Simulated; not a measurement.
# ZrK2Br6, r2SCAN: a self-consistent calculation at fixed positions

Program: an electronic-structure code (development build), plane waves with its own PAW datasets. The cell is a known structure type with other elements put in, then strained and with its atoms displaced. It was generated, and needn't be a real material.

## Input

Lengths are in Å, energies in eV and positions fractional. Keys for the starting density, mixing and convergence are left out.

```yaml
crystal:
  lattice:
    - [-0.004109, 5.379222, 5.330649]
    - [5.344832, -0.014889, 5.34143]
    - [5.358912, 5.404082, -0.028969]
  atoms:
    - { symbol: Zr, position: [0.00281, 0.996048, 0.000124] }
    - { symbol: K, position: [0.253616, 0.264173, 0.25451] }
    - { symbol: K, position: [0.747812, 0.765175, 0.7488] }
    - { symbol: Br, position: [0.782846, 0.240695, 0.215366] }
    - { symbol: Br, position: [0.247749, 0.76138, 0.233512] }
    - { symbol: Br, position: [0.242258, 0.733341, 0.769292] }
    - { symbol: Br, position: [0.767999, 0.236753, 0.754577] }
    - { symbol: Br, position: [0.231606, 0.242145, 0.762501] }
    - { symbol: Br, position: [0.766975, 0.760994, 0.22686] }
kpoints:
  mp_grid: { grid: [3, 3, 3], shift: [0.5, 0.0, 0.5] }
magnetization:
  spin_polarized: false
scf:
  occupations: { method: gaussian, width: 0.0649 }
  lower_state_search: "off"
hamiltonian:
  pseudopotentials: { kind: paw }
  xc: r2scan
total_charge: -2
basis:
  ecutwfc: 500
```

## Result

- Free energy: -24041.1099 eV per cell, -2671.2344 eV per atom (its zero depends on the PAW datasets)
- Energy extrapolated to zero smearing: -24041.0921 eV per cell
- Valence electrons: 74
- k-points at the start of the run: 14
- Spin: not polarised

Electrons near each atom are the smooth valence density's integral over a sphere (radii in Å: Zr 1.40, K 1.40, Br 1.40). The spheres may overlap, only waves up to 11 Å⁻¹ are summed, and the values aren't ionic charges.

| Atom | Electrons |
|---|---|
| Zr 1 | 10.47 |
| K 2 | 7.80 |
| K 3 | 7.80 |
| Br 4 | 6.28 |
| Br 5 | 6.23 |
| Br 6 | 6.21 |
| Br 7 | 6.23 |
| Br 8 | 6.25 |
| Br 9 | 6.25 |

Long-wave Fourier components of the smooth valence density, as its integral over the cell times exp(-iG·r), in electrons:

| h k l | d, Å | Re | Im |
|---|---|---|---|
| 0 0 1 | 6.224 | 13.6 | 0.19 |
| 0 1 0 | 6.202 | 11.2 | 0.23 |
| 1 0 0 | 6.186 | 13.1 | -0.34 |
| 1 1 1 | 6.180 | 11.8 | 0.06 |
| 1 0 1 | 5.399 | 6.25 | 0.25 |
| 0 1 1 | 5.354 | 6.33 | 1.03 |
| 1 1 0 | 5.350 | 6.18 | 1.05 |
| 0 1 -1 | 3.814 | 11.2 | 0.10 |
| 1 1 2 | 3.805 | 11.3 | -1.93 |
| 1 -1 0 | 3.798 | 11.3 | 2.62 |
| 1 0 -1 | 3.791 | 11.7 | 0.47 |
| 2 1 1 | 3.786 | 11.2 | -1.45 |
| 1 2 1 | 3.778 | 11.0 | -3.37 |
| 1 0 2 | 3.260 | 7.99 | -0.11 |

This state isn't known to be the ground state.
